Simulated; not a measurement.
# CoO, PBE +U: a self-consistent calculation at fixed positions

Program: an electronic-structure code (development build), plane waves with its own PAW datasets. The cell is a known structure type with other elements put in, at an estimated volume. It was generated, and needn't be a real material.

## Input

Lengths are in Å, energies in eV and positions fractional. Keys for the starting density, mixing and convergence are left out.

```yaml
crystal:
  lattice:
    - [0.0, 2.12586195, 2.12586195]
    - [2.12586195, 0.0, 2.12586195]
    - [2.12586195, 2.12586195, 0.0]
  atoms:
    - { symbol: Co, position: [0.0, 0.0, 0.0], spin: 3.0 }
    - { symbol: O, position: [0.5, 0.5, 0.5] }
kpoints:
  mp_grid: { grid: [7, 7, 7], shift: [0.0, 0.0, 0.0] }
magnetization:
  spin_polarized: true
scf:
  occupations: { method: fermi_dirac, width: 0.0363 }
hamiltonian:
  pseudopotentials: { kind: paw }
  xc: pbe
  hubbard:
    projectors: all-electron-ortho-atomic
    sites: [{ species: Co, l: d, u_eff: 4.67 }]
basis:
  ecutwfc: 420
```

## Result

- Free energy: -5691.1870 eV per cell, -2845.5935 eV per atom (its zero depends on the PAW datasets)
- Energy extrapolated to zero smearing: -5691.1870 eV per cell
- Valence electrons: 23
- k-points at the start of the run: 172 (the crystal's symmetry wasn't imposed)
- Spin: collinear
- Total spin moment of the cell: about 3.0 μB

Electrons near each atom are the smooth valence density's integral over a sphere (radii in Å: Co 1.39, O 0.95). The spheres may overlap, only waves up to 11 Å⁻¹ are summed, and the values aren't ionic charges. The spin moments are the program's own, from other spheres that don't overlap.

| Atom | Electrons | Spin moment, μB |
|---|---|---|
| Co 1 | 16.40 | 2.62 |
| O 2 | 5.73 | 0.20 |

Eigenvalues of the Hubbard occupation matrices (spin up; spin down):

- Co 1 3d: 1.00 1.00 1.00 1.00 1.00; 0.04 0.12 0.12 0.99 0.99

Long-wave Fourier components of the smooth valence density, as its integral over the cell times exp(-iG·r), in electrons:

| h k l | d, Å | Re | Im |
|---|---|---|---|
| 0 0 1 | 2.455 | 7.28 | 0.00 |
| 0 1 0 | 2.455 | 7.32 | 0.00 |
| 1 0 0 | 2.455 | 7.28 | 0.00 |
| 1 1 1 | 2.455 | 7.28 | 0.00 |
| 0 1 1 | 2.126 | 13.3 | 0.00 |
| 1 0 1 | 2.126 | 13.3 | 0.00 |
| 1 1 0 | 2.126 | 13.3 | 0.00 |
| 1 2 1 | 1.503 | 9.05 | 0.00 |
| 2 1 1 | 1.503 | 8.88 | 0.00 |
| 0 1 -1 | 1.503 | 9.05 | 0.00 |
| 1 0 -1 | 1.503 | 8.88 | 0.00 |
| 1 1 2 | 1.503 | 8.88 | 0.00 |
| 1 -1 0 | 1.503 | 9.05 | 0.00 |
| 0 1 2 | 1.282 | 4.43 | 0.00 |

This state isn't known to be the ground state.
